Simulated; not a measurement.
# Cu2Zr4, a composed functional: a self-consistent calculation at fixed positions

Program: an electronic-structure code (development build), plane waves with its own PAW datasets. The cell is strained, with displaced atoms. It was generated, and needn't be a real material.

## Input

Lengths are in Å, energies in eV and positions fractional. Keys for the starting density, mixing and convergence are left out.

```yaml
crystal:
  lattice:
    - [-1.604923, 1.695349, 5.736017]
    - [3.28591, 0.00748, 0.01975]
    - [0.01496, 6.602454, 0.055837]
  atoms:
    - { symbol: Cu, position: [0.995104, 0.937296, 0.017087] }
    - { symbol: Cu, position: [0.99136, 0.035808, 0.50467] }
    - { symbol: Zr, position: [0.615582, 0.265003, 0.341365] }
    - { symbol: Zr, position: [0.710677, 0.420315, 0.824197] }
    - { symbol: Zr, position: [0.299149, 0.607403, 0.18498] }
    - { symbol: Zr, position: [0.313904, 0.643264, 0.681462] }
kpoints:
  mp_grid: { grid: [2, 4, 2], shift: [0, 0, 0] }
magnetization:
  spin_polarized: false
scf:
  occupations: { method: fermi_dirac, width: 0.0951 }
hamiltonian:
  pseudopotentials: { kind: paw }
  xc:
    exchange: pbe
    correlation: pbe
    exx: [{ coeff: 0.267, omega: 0.991 }, { coeff: 0.066 }]
basis:
  ecutwfc: 420
```

## Result

The hybrid ran on the mesh above. Its free energy and density were then corrected to a 3×6×3 mesh, by adding the change that a PBE run showed between the two meshes.

- Free energy: -29992.5132 eV per cell, -4998.7522 eV per atom (its zero depends on the PAW datasets)
- Valence electrons: 86
- k-points at the start of the run: 12
- Spin: not polarised

Electrons near each atom are the smooth valence density's integral over a sphere (radii in Å: Cu 1.40, Zr 1.40). The spheres may overlap, only waves up to 11 Å⁻¹ are summed, and the values aren't ionic charges.

| Atom | Electrons |
|---|---|
| Cu 1 | 18.51 |
| Cu 2 | 18.51 |
| Zr 3 | 10.07 |
| Zr 4 | 9.92 |
| Zr 5 | 10.00 |
| Zr 6 | 10.01 |

Long-wave Fourier components of the smooth valence density, as its integral over the cell times exp(-iG·r), in electrons:

| h k l | d, Å | Re | Im |
|---|---|---|---|
| 0 0 1 | 6.316 | -1.25 | -0.95 |
| 1 0 0 | 5.731 | 18.7 | -0.84 |
| 1 0 1 | 5.038 | -0.11 | 2.04 |
| 1 0 -1 | 3.736 | 4.98 | -1.00 |
| 1 0 2 | 3.186 | 18.1 | -2.54 |
| 0 1 0 | 3.168 | 13.7 | 1.99 |
| 0 0 2 | 3.158 | 15.1 | -2.68 |
| 1 -1 0 | 3.149 | 18.0 | -0.97 |
| 2 0 1 | 2.954 | -5.83 | -4.79 |
| 0 1 1 | 2.929 | -5.44 | 6.05 |
| 1 -1 1 | 2.911 | 1.73 | -9.13 |
| 2 0 0 | 2.865 | 16.1 | 1.55 |
| 0 1 -1 | 2.744 | -0.68 | 13.6 |
| 1 -1 -1 | 2.733 | 0.37 | -8.63 |

This state isn't known to be the ground state.
